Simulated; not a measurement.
# S4GeP, a composed functional: a self-consistent calculation at fixed positions

Program: an electronic-structure code (development build), plane waves with its own PAW datasets. The cell is a crystal's, with a point defect. It was generated, and needn't be a real material.

## Input

Lengths are in Å, energies in eV and positions fractional. Keys for the starting density, mixing and convergence are left out.

```yaml
crystal:
  lattice:
    - [-0.015395, 5.53675, 0.001028]
    - [5.556063, -0.015395, -0.009627]
    - [2.778088, 2.759849, -4.46205]
  atoms:
    - { symbol: S, position: [0.361866, 0.424894, 0.741457] }
    - { symbol: S, position: [0.567418, 0.094928, 0.273889] }
    - { symbol: S, position: [0.907671, 0.812893, 0.718277] }
    - { symbol: S, position: [0.169042, 0.615591, 0.263235] }
    - { symbol: Ge, position: [0.014954, 0.00947, 0.008813] }
    - { symbol: P, position: [0.246835, 0.745388, 0.507376] }
kpoints:
  mp_grid: { grid: [2, 2, 3], shift: [0, 0, 0] }
magnetization:
  spin_polarized: false
scf:
  occupations: { method: fermi_dirac }
hamiltonian:
  pseudopotentials: { kind: paw }
  xc:
    exchange: pbe
    correlation: pbe
    exx: [{ coeff: 0.373, omega: 0.437 }, { coeff: 0.114 }]
basis:
  ecutwfc: 420
```

## Result

The hybrid ran on the mesh above. Its free energy and density were then corrected to a 4×4×4 mesh, by adding the change that a PBE run showed between the two meshes.

- Free energy: -8664.0780 eV per cell, -1444.0130 eV per atom (its zero depends on the PAW datasets)
- Valence electrons: 43
- k-points at the start of the run: 8
- Spin: not polarised

Electrons near each atom are the smooth valence density's integral over a sphere (radii in Å: S 1.32, Ge 1.40, P 1.39). The spheres may overlap, only waves up to 11 Å⁻¹ are summed, and the values aren't ionic charges.

| Atom | Electrons |
|---|---|
| S 1 | 5.53 |
| S 2 | 5.48 |
| S 3 | 5.60 |
| S 4 | 5.39 |
| Ge 5 | 12.76 |
| P 6 | 6.00 |

Long-wave Fourier components of the smooth valence density, as its integral over the cell times exp(-iG·r), in electrons:

| h k l | d, Å | Re | Im |
|---|---|---|---|
| 0 1 1 | 4.723 | 9.52 | -7.47 |
| 0 1 0 | 4.708 | 9.59 | 4.88 |
| 1 0 0 | 4.704 | 10.5 | -7.05 |
| 1 0 1 | 4.703 | 10.3 | 3.68 |
| 0 0 1 | 4.458 | 6.32 | -0.48 |
| 1 -1 0 | 3.933 | 7.62 | -0.48 |
| 1 1 1 | 3.911 | 7.94 | -2.60 |
| 1 -1 -1 | 2.953 | 10.3 | -8.69 |
| 1 -1 1 | 2.945 | 11.9 | 8.57 |
| 1 1 2 | 2.943 | 11.5 | -11.9 |
| 1 1 0 | 2.937 | 10.3 | 8.22 |
| 0 2 1 | 2.778 | 2.82 | -2.80 |
| 2 0 1 | 2.768 | 2.22 | -2.07 |
| 0 1 2 | 2.624 | 10.5 | -1.38 |

This state isn't known to be the ground state.
